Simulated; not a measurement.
# YN, PBE: a self-consistent calculation at fixed positions

Program: an electronic-structure code (development build), plane waves with its own PAW datasets. The cell is a known structure type with other elements put in, then strained and with its atoms displaced. It was generated, and needn't be a real material.

## Input

Lengths are in Å, energies in eV and positions fractional. Keys for the starting density, mixing and convergence are left out.

```yaml
crystal:
  lattice:
    - [-0.045881, 2.524648, 2.611958]
    - [2.52026, 0.006318, 2.55976]
    - [2.446701, 2.39889, 0.079877]
  atoms:
    - { symbol: "Y", position: [0.002767, 0.939148, 0.043487] }
    - { symbol: "N", position: [0.414611, 0.577561, 0.475319] }
kpoints:
  mp_grid: { grid: [6, 6, 6], shift: [0.5, 0.0, 0.0] }
magnetization:
  spin_polarized: false
scf:
  occupations: { method: gaussian, width: 0.0199 }
  lower_state_search: "off"
hamiltonian:
  pseudopotentials: { kind: paw }
  xc: pbe
basis:
  ecutwfc: 420
```

## Result

- Free energy: -4235.6378 eV per cell, -2117.8189 eV per atom (its zero depends on the PAW datasets)
- Energy extrapolated to zero smearing: -4235.6378 eV per cell
- Valence electrons: 16
- k-points at the start of the run: 108
- Spin: not polarised

Electrons near each atom are the smooth valence density's integral over a sphere (radii in Å: Y 1.40, N 1.02). The spheres may overlap, only waves up to 11 Å⁻¹ are summed, and the values aren't ionic charges.

| Atom | Electrons |
|---|---|
| Y 1 | 9.12 |
| N 2 | 4.84 |

Long-wave Fourier components of the smooth valence density, as its integral over the cell times exp(-iG·r), in electrons:

| h k l | d, Å | Re | Im |
|---|---|---|---|
| 1 0 0 | 2.977 | 2.23 | -1.90 |
| 1 1 1 | 2.902 | 1.71 | -0.23 |
| 0 1 0 | 2.895 | 1.70 | 3.53 |
| 0 0 1 | 2.781 | 1.43 | -1.82 |
| 1 1 0 | 2.543 | 7.07 | 1.69 |
| 0 1 1 | 2.504 | 6.99 | -0.54 |
| 1 0 1 | 2.454 | 6.06 | 0.72 |
| 2 1 1 | 1.815 | 3.43 | 1.31 |
| 1 -1 0 | 1.797 | 2.85 | 0.54 |
| 1 2 1 | 1.796 | 3.53 | 0.56 |
| 1 0 -1 | 1.773 | 3.52 | 1.14 |
| 0 1 -1 | 1.721 | 2.71 | 0.30 |
| 1 1 2 | 1.712 | 3.19 | 0.18 |
| 2 1 0 | 1.551 | 0.45 | -0.09 |

This state isn't known to be the ground state.
